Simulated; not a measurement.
# Sb8Rh4, PBE: a self-consistent calculation at fixed positions

Program: an electronic-structure code (development build), plane waves with its own PAW datasets. The cell is strained, with displaced atoms. It was generated, and needn't be a real material.

## Input

Lengths are in Å, energies in eV and positions fractional. Keys for the starting density, mixing and convergence are left out.

```yaml
crystal:
  lattice:
    - [6.778798, 0.091767, 0.088919]
    - [0.09099, 6.579781, -0.069911]
    - [-3.010882, -0.105435, 5.89941]
  atoms:
    - { symbol: Sb, position: [0.141907, 0.643514, 0.357175] }
    - { symbol: Sb, position: [0.830342, 0.181725, 0.140084] }
    - { symbol: Sb, position: [0.865013, 0.360642, 0.658154] }
    - { symbol: Sb, position: [0.15104, 0.896075, 0.865056] }
    - { symbol: Sb, position: [0.355885, 0.354826, 0.192566] }
    - { symbol: Sb, position: [0.662783, 0.881566, 0.327028] }
    - { symbol: Sb, position: [0.67628, 0.611641, 0.828719] }
    - { symbol: Sb, position: [0.377201, 0.10375, 0.67837] }
    - { symbol: Rh, position: [0.245409, 0.989717, 0.264342] }
    - { symbol: Rh, position: [0.692386, 0.482842, 0.212401] }
    - { symbol: Rh, position: [0.750334, 0.02328, 0.719707] }
    - { symbol: Rh, position: [0.221264, 0.48685, 0.786545] }
kpoints:
  mp_grid: { grid: [3, 3, 3], shift: [0.0, 0.5, 0.5] }
magnetization:
  spin_polarized: false
scf:
  occupations: { method: fermi_dirac }
  lower_state_search: "off"
hamiltonian:
  pseudopotentials: { kind: paw }
  xc: pbe
basis:
  ecutwfc: 420
```

## Result

- Free energy: -77489.1208 eV per cell, -6457.4267 eV per atom (its zero depends on the PAW datasets)
- Energy extrapolated to zero smearing: -77489.0511 eV per cell
- Valence electrons: 188
- k-points at the start of the run: 14
- Spin: not polarised

Electrons near each atom are the smooth valence density's integral over a sphere (radii in Å: Sb 1.40, Rh 1.40). The spheres may overlap, only waves up to 11 Å⁻¹ are summed, and the values aren't ionic charges.

| Atom | Electrons |
|---|---|
| Sb 1 | 13.09 |
| Sb 2 | 13.31 |
| Sb 3 | 13.47 |
| Sb 4 | 13.24 |
| Sb 5 | 13.31 |
| Sb 6 | 13.16 |
| Sb 7 | 13.15 |
| Sb 8 | 13.25 |
| Rh 9 | 16.51 |
| Rh 10 | 16.67 |
| Rh 11 | 16.61 |
| Rh 12 | 16.39 |

Long-wave Fourier components of the smooth valence density, as its integral over the cell times exp(-iG·r), in electrons:

| h k l | d, Å | Re | Im |
|---|---|---|---|
| 0 1 0 | 6.577 | 1.31 | -8.88 |
| 1 0 0 | 6.078 | -1.46 | 3.04 |
| 0 0 1 | 5.937 | 3.46 | -0.23 |
| 1 0 -1 | 5.688 | 2.96 | -8.64 |
| 1 1 0 | 4.497 | 4.71 | -1.62 |
| 0 1 -1 | 4.456 | -8.91 | -5.13 |
| 1 -1 0 | 4.431 | -7.88 | -6.43 |
| 1 1 -1 | 4.378 | 27.1 | 3.22 |
| 0 1 1 | 4.360 | -5.23 | -1.61 |
| 1 -1 -1 | 4.230 | 31.5 | 1.08 |
| 1 0 1 | 3.536 | -2.17 | 7.52 |
| 2 0 -1 | 3.379 | 0.89 | -4.91 |
| 1 0 -2 | 3.306 | -12.2 | -5.69 |
| 0 2 0 | 3.288 | 40.0 | 4.81 |

This state isn't known to be the ground state.
